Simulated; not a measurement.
# Br6SnRb2, BLYP: a self-consistent calculation at fixed positions

Program: an electronic-structure code (development build), plane waves with its own PAW datasets. The cell is a known structure type with other elements put in, at an estimated volume, with no exact symmetry. It was generated, and needn't be a real material.

## Input

Lengths are in Å, energies in eV and positions fractional. Keys for the starting density, mixing and convergence are left out.

```yaml
crystal:
  lattice:
    - [0.12892639, 5.2579853, 5.144532]
    - [5.3980444, 0.04757729, 5.22588209]
    - [5.22436336, 5.16565337, 0.22125832]
  atoms:
    - { symbol: Br, position: [0.744243, 0.224025, 0.266175] }
    - { symbol: Br, position: [0.319088, 0.712638, 0.228926] }
    - { symbol: Br, position: [0.232599, 0.729242, 0.752083] }
    - { symbol: Br, position: [0.77349, 0.242276, 0.695248] }
    - { symbol: Br, position: [0.231519, 0.204996, 0.804781] }
    - { symbol: Br, position: [0.735295, 0.779823, 0.248152] }
    - { symbol: Sn, position: [0.510761, 0.509275, 0.471145] }
    - { symbol: Rb, position: [0.301201, 0.25063, 0.266906] }
    - { symbol: Rb, position: [0.754617, 0.781154, 0.720149] }
kpoints:
  mp_grid: { grid: [3, 3, 3], shift: [0.5, 0.0, 0.5] }
magnetization:
  spin_polarized: false
scf:
  occupations: { method: fermi_dirac }
  lower_state_search: "off"
hamiltonian:
  pseudopotentials: { kind: paw }
  xc: blyp
basis:
  ecutwfc: 420
```

## Result

- Free energy: -29377.1059 eV per cell, -3264.1229 eV per atom (its zero depends on the PAW datasets)
- Energy extrapolated to zero smearing: -29377.1056 eV per cell
- Valence electrons: 74
- k-points at the start of the run: 14
- Spin: not polarised

Electrons near each atom are the smooth valence density's integral over a sphere (radii in Å: Br 1.40, Sn 1.40, Rb 1.40). The spheres may overlap, only waves up to 11 Å⁻¹ are summed, and the values aren't ionic charges.

| Atom | Electrons |
|---|---|
| Br 1 | 6.16 |
| Br 2 | 6.30 |
| Br 3 | 6.11 |
| Br 4 | 6.13 |
| Br 5 | 6.07 |
| Br 6 | 6.15 |
| Sn 7 | 12.43 |
| Rb 8 | 7.46 |
| Rb 9 | 7.46 |

Long-wave Fourier components of the smooth valence density, as its integral over the cell times exp(-iG·r), in electrons:

| h k l | d, Å | Re | Im |
|---|---|---|---|
| 1 1 1 | 6.122 | -10.8 | -1.62 |
| 0 1 0 | 6.044 | -8.57 | 0.37 |
| 1 0 0 | 5.919 | -14.7 | 1.63 |
| 0 0 1 | 5.778 | -13.1 | -2.62 |
| 0 1 1 | 5.240 | 7.55 | 3.85 |
| 1 0 1 | 5.186 | 9.30 | 3.00 |
| 1 1 0 | 5.067 | 8.63 | 1.35 |
| 1 2 1 | 3.754 | 11.7 | -4.43 |
| 1 -1 0 | 3.704 | 12.3 | 3.38 |
| 2 1 1 | 3.675 | 10.7 | -1.41 |
| 1 1 2 | 3.668 | 11.4 | -4.32 |
| 0 1 -1 | 3.575 | 11.7 | -2.85 |
| 1 0 -1 | 3.540 | 10.4 | -11.1 |
| 0 2 1 | 3.200 | -7.40 | -0.84 |

This state isn't known to be the ground state.
